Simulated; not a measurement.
# CrC, revPBE0: a self-consistent calculation at fixed positions

Program: an electronic-structure code (development build), plane waves with its own PAW datasets. The cell is a known structure type with other elements put in, at an estimated volume. It was generated, and needn't be a real material.

## Input

Lengths are in Å, energies in eV and positions fractional. Keys for the starting density, mixing and convergence are left out.

```yaml
crystal:
  lattice:
    - [0.0, 2.039833, 2.039833]
    - [2.039833, 0.0, 2.039833]
    - [2.039833, 2.039833, 0.0]
  atoms:
    - { symbol: Cr, position: [0.0, 0.0, 0.0] }
    - { symbol: C, position: [0.5, 0.5, 0.5] }
kpoints:
  mp_grid: { grid: [5, 5, 5], shift: [0, 0, 0] }
magnetization:
  spin_polarized: false
scf:
  occupations: { method: gaussian, width: 0.0256 }
hamiltonian:
  pseudopotentials: { kind: paw }
  xc: revpbe0
basis:
  ecutwfc: 420
```

## Result

The hybrid ran on the mesh above. Its free energy and density were then corrected to a 8×8×8 mesh, by adding the change that a revPBE run showed between the two meshes.

- Free energy: -3629.2166 eV per cell, -1814.6083 eV per atom (its zero depends on the PAW datasets)
- Valence electrons: 18
- k-points at the start of the run: 10
- Spin: not polarised

Electrons near each atom are the smooth valence density's integral over a sphere (radii in Å: Cr 1.40, C 1.06). The spheres may overlap, only waves up to 11 Å⁻¹ are summed, and the values aren't ionic charges.

| Atom | Electrons |
|---|---|
| Cr 1 | 14.45 |
| C 2 | 4.04 |

Long-wave Fourier components of the smooth valence density, as its integral over the cell times exp(-iG·r), in electrons:

| h k l | d, Å | Re | Im |
|---|---|---|---|
| 0 0 1 | 2.355 | 6.02 | 0.00 |
| 0 1 0 | 2.355 | 6.02 | 0.00 |
| 1 0 0 | 2.355 | 6.02 | 0.00 |
| 1 1 1 | 2.355 | 6.02 | 0.00 |
| 0 1 1 | 2.040 | 7.90 | 0.00 |
| 1 0 1 | 2.040 | 7.90 | 0.00 |
| 1 1 0 | 2.040 | 7.90 | 0.00 |
| 1 2 1 | 1.442 | 4.47 | 0.00 |
| 2 1 1 | 1.442 | 4.47 | 0.00 |
| 0 1 -1 | 1.442 | 4.47 | 0.00 |
| 1 0 -1 | 1.442 | 4.47 | 0.00 |
| 1 1 2 | 1.442 | 4.47 | 0.00 |
| 1 -1 0 | 1.442 | 4.47 | 0.00 |
| 1 1 -1 | 1.230 | 2.86 | 0.00 |

A later search on this cell and these settings reached a state 50 meV per atom lower, so the state above isn't the ground state.
